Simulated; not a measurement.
# Nd2P4Ni4, PBE: a self-consistent calculation at fixed positions

Program: an electronic-structure code (development build), plane waves with its own PAW datasets. The cell is strained, with displaced atoms. It was generated, and needn't be a real material.

## Input

Lengths are in Å, energies in eV and positions fractional. Keys for the starting density, mixing and convergence are left out.

```yaml
crystal:
  lattice:
    - [-1.90554, 5.826201, 4.717307]
    - [3.919219, 0.003889, 0.040196]
    - [1.913318, 1.970534, -4.749649]
  atoms:
    - { symbol: Nd, position: [0.011224, 0.011462, 0.012937] }
    - { symbol: Nd, position: [0.495123, 0.985527, 0.506961] }
    - { symbol: P, position: [0.19101, 0.409256, 0.439052] }
    - { symbol: P, position: [0.687075, 0.33529, 0.947707] }
    - { symbol: P, position: [0.321243, 0.64356, 0.073535] }
    - { symbol: P, position: [0.782266, 0.596861, 0.55547] }
    - { symbol: Ni, position: [0.382545, 0.265961, 0.866909] }
    - { symbol: Ni, position: [0.889419, 0.290772, 0.396212] }
    - { symbol: Ni, position: [0.113082, 0.745646, 0.593294] }
    - { symbol: Ni, position: [0.606047, 0.724149, 0.105971] }
kpoints:
  mp_grid: { grid: [3, 5, 4], shift: [0.0, 0.5, 0.0] }
magnetization:
  spin_polarized: false
scf:
  occupations: { method: fermi_dirac }
  lower_state_search: "off"
hamiltonian:
  pseudopotentials: { kind: paw }
  xc: pbe
basis:
  ecutwfc: 420
```

## Result

- Free energy: -41050.0819 eV per cell, -4105.0082 eV per atom (its zero depends on the PAW datasets)
- Energy extrapolated to zero smearing: -41049.5261 eV per cell
- Valence electrons: 120
- k-points at the start of the run: 31
- Spin: not polarised

Electrons near each atom are the smooth valence density's integral over a sphere (radii in Å: Nd 1.40, P 1.39, Ni 1.38). The spheres may overlap, only waves up to 11 Å⁻¹ are summed, and the values aren't ionic charges.

| Atom | Electrons |
|---|---|
| Nd 1 | 11.65 |
| Nd 2 | 11.71 |
| P 3 | 5.25 |
| P 4 | 5.03 |
| P 5 | 5.05 |
| P 6 | 5.00 |
| Ni 7 | 18.17 |
| Ni 8 | 18.15 |
| Ni 9 | 18.10 |
| Ni 10 | 18.32 |

Long-wave Fourier components of the smooth valence density, as its integral over the cell times exp(-iG·r), in electrons:

| h k l | d, Å | Re | Im |
|---|---|---|---|
| 1 0 0 | 7.194 | -1.10 | -2.08 |
| 0 0 1 | 4.942 | -2.91 | 0.20 |
| 1 0 -1 | 4.761 | -43.2 | 3.77 |
| 0 1 0 | 3.650 | 1.18 | 0.42 |
| 1 0 1 | 3.618 | -1.26 | -1.94 |
| 1 -1 -1 | 3.598 | 18.1 | 0.66 |
| 2 0 0 | 3.597 | 18.4 | -0.90 |
| 1 -1 0 | 3.454 | -1.15 | -1.33 |
| 0 1 1 | 3.438 | 5.13 | 1.46 |
| 2 0 -1 | 3.411 | 2.89 | 0.06 |
| 1 1 0 | 3.087 | 0.48 | -4.63 |
| 2 -1 -1 | 3.036 | 2.40 | 1.55 |
| 1 1 1 | 2.767 | -32.2 | -2.40 |
| 2 -1 0 | 2.761 | -34.9 | -4.02 |

This state isn't known to be the ground state.
